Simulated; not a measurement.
# Rh2Ho2N5Cl5, PBE: a self-consistent calculation at fixed positions

Program: an electronic-structure code (development build), plane waves with its own PAW datasets. The cell is a stack of two films. It was generated, and needn't be a real material.

## Input

Lengths are in Å, energies in eV and positions fractional. Keys for the starting density, mixing and convergence are left out.

```yaml
crystal:
  lattice:
    - [3.472271, 0.06174, -0.04105]
    - [-0.073657, -4.299836, 0.0398]
    - [-0.271297, -0.220481, 24.605802]
  atoms:
    - { symbol: Rh, position: [0.054912, 0.786123, 0.049879] }
    - { symbol: Rh, position: [0.06868, 0.317624, 0.156122] }
    - { symbol: Ho, position: [0.612476, 0.308643, 0.050439] }
    - { symbol: Ho, position: [0.554587, 0.813956, 0.153927] }
    - { symbol: "N", position: [0.716965, 0.203285, 0.329278] }
    - { symbol: "N", position: [0.700651, 0.214042, 0.47919] }
    - { symbol: "N", position: [0.686483, 0.250105, 0.634833] }
    - { symbol: "N", position: [0.676519, 0.233653, 0.783165] }
    - { symbol: "N", position: [0.695554, 0.231479, 0.941516] }
    - { symbol: Cl, position: [0.175711, 0.715541, 0.248618] }
    - { symbol: Cl, position: [0.170967, 0.728471, 0.403231] }
    - { symbol: Cl, position: [0.209749, 0.740425, 0.556245] }
    - { symbol: Cl, position: [0.166248, 0.725033, 0.709031] }
    - { symbol: Cl, position: [0.180334, 0.739673, 0.870222] }
kpoints:
  mp_grid: { grid: [5, 4, 1], shift: [0.5, 0.5, 0.0] }
magnetization:
  spin_polarized: false
scf:
  occupations: { method: fermi_dirac }
  lower_state_search: "off"
hamiltonian:
  pseudopotentials: { kind: paw }
  xc: pbe
basis:
  ecutwfc: 420
```

## Result

- Free energy: -42722.1892 eV per cell, -3051.5849 eV per atom (its zero depends on the PAW datasets)
- Energy extrapolated to zero smearing: -42720.9795 eV per cell
- Valence electrons: 136
- k-points at the start of the run: 10
- Spin: not polarised

Electrons near each atom are the smooth valence density's integral over a sphere (radii in Å: Rh 1.40, Ho 1.40, N 1.02, Cl 1.28). The spheres may overlap, only waves up to 11 Å⁻¹ are summed, and the values aren't ionic charges.

| Atom | Electrons |
|---|---|
| Rh 1 | 16.19 |
| Rh 2 | 16.18 |
| Ho 3 | 19.12 |
| Ho 4 | 19.11 |
| N 5 | 3.96 |
| N 6 | 3.91 |
| N 7 | 3.91 |
| N 8 | 3.91 |
| N 9 | 4.06 |
| Cl 10 | 6.09 |
| Cl 11 | 5.82 |
| Cl 12 | 5.82 |
| Cl 13 | 5.81 |
| Cl 14 | 5.83 |

Long-wave Fourier components of the smooth valence density, as its integral over the cell times exp(-iG·r), in electrons:

| h k l | d, Å | Re | Im |
|---|---|---|---|
| 0 0 1 | 24.598 | 42.9 | -34.2 |
| 0 0 2 | 12.299 | 11.3 | -44.8 |
| 0 0 3 | 8.199 | -12.3 | -29.5 |
| 0 0 4 | 6.149 | -13.8 | -6.12 |
| 0 0 5 | 4.920 | 1.12 | -0.55 |
| 0 1 0 | 4.297 | -2.26 | 5.77 |
| 0 1 1 | 4.246 | 1.30 | -3.07 |
| 0 1 -1 | 4.221 | -5.86 | -3.15 |
| 0 0 6 | 4.100 | 10.5 | -17.4 |
| 0 1 2 | 4.079 | 1.19 | -4.74 |
| 0 1 -2 | 4.035 | -3.18 | -8.93 |
| 0 1 3 | 3.834 | -5.50 | -6.85 |
| 0 1 -3 | 3.779 | 0.79 | -9.62 |
| 0 1 4 | 3.552 | -6.54 | -2.32 |

This state isn't known to be the ground state.
